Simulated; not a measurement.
# I2Sb2Se4Mn2, a composed functional: a self-consistent calculation at fixed positions

Program: an electronic-structure code (development build), plane waves with its own PAW datasets. The cell is strained, with displaced atoms. It was generated, and needn't be a real material.

## Input

Lengths are in Å, energies in eV and positions fractional. Keys for the starting density, mixing and convergence are left out.

```yaml
crystal:
  lattice:
    - [-0.024366, 4.040282, -0.059275]
    - [6.75305, -2.060346, 0.144482]
    - [0.052486, 0.147023, -10.465458]
  atoms:
    - { symbol: I, position: [0.307408, 0.758399, 0.917237] }
    - { symbol: I, position: [0.660671, 0.23236, 0.064568] }
    - { symbol: Sb, position: [0.295759, 0.593361, 0.312371] }
    - { symbol: Sb, position: [0.764104, 0.464976, 0.696148] }
    - { symbol: Se, position: [0.116428, 0.148951, 0.762822] }
    - { symbol: Se, position: [0.950639, 0.846033, 0.259065] }
    - { symbol: Se, position: [0.39437, 0.713631, 0.588473] }
    - { symbol: Se, position: [0.635299, 0.323292, 0.417996] }
    - { symbol: Mn, position: [0.065705, 0.048203, 0.491747] }
    - { symbol: Mn, position: [0.017522, 0.976218, 0.997048] }
kpoints:
  mp_grid: { grid: [5, 3, 2], shift: [0.5, 0.5, 0.0] }
magnetization:
  spin_polarized: false
scf:
  occupations: { method: gaussian, width: 0.2452 }
  lower_state_search: "off"
hamiltonian:
  pseudopotentials: { kind: paw }
  xc: { exchange: { rpbe: 0.18, rpw86: 0.82 }, correlation: lyp }
basis:
  ecutwfc: 420
```

## Result

- Free energy: -57982.1534 eV per cell, -5798.2153 eV per atom (its zero depends on the PAW datasets)
- Energy extrapolated to zero smearing: -57981.8822 eV per cell
- Valence electrons: 158
- k-points at the start of the run: 16
- Spin: not polarised

Electrons near each atom are the smooth valence density's integral over a sphere (radii in Å: I 1.40, Sb 1.40, Se 1.40, Mn 1.40). The spheres may overlap, only waves up to 11 Å⁻¹ are summed, and the values aren't ionic charges.

| Atom | Electrons |
|---|---|
| I 1 | 15.19 |
| I 2 | 15.10 |
| Sb 3 | 12.93 |
| Sb 4 | 12.83 |
| Se 5 | 14.85 |
| Se 6 | 14.97 |
| Se 7 | 14.87 |
| Se 8 | 14.90 |
| Mn 9 | 13.87 |
| Mn 10 | 14.43 |

Long-wave Fourier components of the smooth valence density, as its integral over the cell times exp(-iG·r), in electrons:

| h k l | d, Å | Re | Im |
|---|---|---|---|
| 0 0 1 | 10.462 | -7.34 | 1.98 |
| 0 1 0 | 6.741 | 12.7 | 3.70 |
| 0 1 -1 | 5.697 | 13.7 | 2.01 |
| 0 1 1 | 5.636 | 24.4 | 0.51 |
| 0 0 2 | 5.231 | 10.5 | 7.96 |
| 0 1 -2 | 4.156 | 24.3 | -8.31 |
| 0 1 2 | 4.109 | 16.6 | -5.83 |
| 1 -1 0 | 3.882 | 6.40 | -11.3 |
| 1 0 0 | 3.856 | 12.8 | -9.57 |
| 1 -1 1 | 3.676 | -15.8 | -2.92 |
| 1 0 1 | 3.647 | 18.5 | 0.80 |
| 1 -1 -1 | 3.603 | -1.72 | -2.66 |
| 1 0 -1 | 3.591 | -3.22 | 0.92 |
| 0 0 3 | 3.487 | 21.8 | -1.71 |

This state isn't known to be the ground state.
